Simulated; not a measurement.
# B4Ag, r2SCAN: a self-consistent calculation at fixed positions

Program: an electronic-structure code (development build), plane waves with its own PAW datasets. The cell is a known structure type with other elements put in, at an estimated volume. It was generated, and needn't be a real material.

## Input

Lengths are in Å, energies in eV and positions fractional. Keys for the starting density, mixing and convergence are left out.

```yaml
crystal:
  lattice:
    - [1.22952, 2.849484, 2.63482]
    - [1.22952, -2.849484, 2.63482]
    - [1.69217, 0.0, -2.63482]
  atoms:
    - { symbol: B, position: [0.5427, 0.8569, 0.2029] }
    - { symbol: B, position: [0.1431, 0.4573, 0.7971] }
    - { symbol: B, position: [0.4573, 0.1431, 0.7971] }
    - { symbol: B, position: [0.8569, 0.5427, 0.2029] }
    - { symbol: Ag, position: [0.0, 0.0, 0.0] }
kpoints:
  mp_grid: { grid: [5, 5, 7], shift: [0.0, 0.0, 0.0] }
magnetization:
  spin_polarized: false
scf:
  occupations: { method: gaussian, width: 0.0161 }
  lower_state_search: "off"
hamiltonian:
  pseudopotentials: { kind: paw }
  xc: r2scan
basis:
  ecutwfc: 500
```

## Result

- Free energy: -8224.2372 eV per cell, -1644.8474 eV per atom (its zero depends on the PAW datasets)
- Energy extrapolated to zero smearing: -8224.2368 eV per cell
- Valence electrons: 31
- k-points at the start of the run: 54
- Spin: not polarised

Electrons near each atom are the smooth valence density's integral over a sphere (radii in Å: B 1.15, Ag 1.40). The spheres may overlap, only waves up to 11 Å⁻¹ are summed, and the values aren't ionic charges.

| Atom | Electrons |
|---|---|
| B 1 | 3.08 |
| B 2 | 3.08 |
| B 3 | 3.08 |
| B 4 | 3.08 |
| Ag 5 | 18.93 |

Long-wave Fourier components of the smooth valence density, as its integral over the cell times exp(-iG·r), in electrons:

| h k l | d, Å | Re | Im |
|---|---|---|---|
| 0 1 0 | 3.723 | 13.1 | 0.00 |
| 1 0 0 | 3.723 | 13.1 | 0.00 |
| 1 -1 0 | 2.849 | 10.2 | 0.00 |
| 0 1 -1 | 2.744 | 9.14 | 0.00 |
| 1 0 -1 | 2.744 | 9.14 | 0.00 |
| 0 0 1 | 2.648 | 12.6 | 0.00 |
| 1 1 -1 | 2.635 | 12.7 | 0.00 |
| 1 1 0 | 2.458 | 7.42 | 0.00 |
| 1 -1 1 | 1.940 | 7.84 | 0.00 |
| 1 -1 -1 | 1.940 | 7.84 | 0.00 |
| 0 2 -1 | 1.935 | 7.78 | 0.00 |
| 2 0 -1 | 1.935 | 7.78 | 0.00 |
| 0 2 0 | 1.861 | 7.92 | 0.00 |
| 2 0 0 | 1.861 | 7.92 | 0.00 |

This state isn't known to be the ground state.
